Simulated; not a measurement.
# PbDyAu, PBE: a self-consistent calculation at fixed positions

Program: an electronic-structure code (development build), plane waves with its own PAW datasets. The cell is a slab in vacuum. It was generated, and needn't be a real material.

## Input

Lengths are in Å, energies in eV and positions fractional. Keys for the starting density, mixing and convergence are left out.

```yaml
crystal:
  lattice:
    - [6.565041, 0.0, 0.0]
    - [0.031263, -4.613593, 0.0]
    - [0.0, 0.0, 17.21162504]
  atoms:
    - { symbol: Pb, position: [0.287248, 0.280473, 0.49914339] }
    - { symbol: Dy, position: [0.764486, 0.274979, 0.49385227] }
    - { symbol: Au, position: [0.499818, 0.69646, 0.50614774] }
kpoints:
  mp_grid: { grid: [3, 4, 1], shift: [0.0, 0.5, 0.0] }
magnetization:
  spin_polarized: true
scf:
  occupations: { method: fermi_dirac }
hamiltonian:
  pseudopotentials: { kind: paw }
  xc: pbe
efield:
  axis: 3
  dipole_correction: true
  amplitude: 0.259
basis:
  ecutwfc: 420
```

## Result

- Free energy: -35659.0363 eV per cell, -11886.3454 eV per atom (its zero depends on the PAW datasets)
- Energy extrapolated to zero smearing: -35658.9350 eV per cell
- Valence electrons: 53
- k-points at the start of the run: 6
- Spin: collinear
- Total spin moment of the cell: about 4.5 μB

Electrons near each atom are the smooth valence density's integral over a sphere (radii in Å: Pb 1.40, Dy 1.40, Au 1.40). The spheres may overlap, only waves up to 11 Å⁻¹ are summed, and the values aren't ionic charges. The spin moments are the program's own, from other spheres that don't overlap.

| Atom | Electrons | Spin moment, μB |
|---|---|---|
| Pb 1 | 12.21 | 0.00 |
| Dy 2 | 17.83 | 4.38 |
| Au 3 | 18.05 | 0.00 |

Long-wave Fourier components of the smooth valence density, as the integral over the cell of the density times exp(-iG·r), in electrons:

| h k l | d, Å | Re | Im |
|---|---|---|---|
| 0 0 1 | 17.212 | -51.9 | -0.15 |
| 0 0 2 | 8.606 | 49.0 | 0.25 |
| 1 0 0 | 6.565 | -18.5 | 5.59 |
| 1 0 1 | 6.134 | 18.7 | -6.30 |
| 1 0 -1 | 6.134 | 17.5 | -4.92 |
| 0 0 3 | 5.737 | -44.9 | -0.31 |
| 1 0 2 | 5.220 | -18.3 | 6.96 |
| 1 0 -2 | 5.220 | -16.0 | 4.32 |
| 0 1 0 | 4.614 | -9.52 | -11.2 |
| 0 1 1 | 4.456 | 8.18 | 11.0 |
| 0 1 -1 | 4.456 | 10.6 | 11.2 |
| 1 0 3 | 4.320 | 17.3 | -7.47 |
| 1 0 -3 | 4.320 | 14.1 | -3.79 |
| 0 0 4 | 4.303 | 40.1 | 0.38 |

This state isn't known to be the ground state. An open f shell has many self-consistent states, and a run often ends in a higher one.
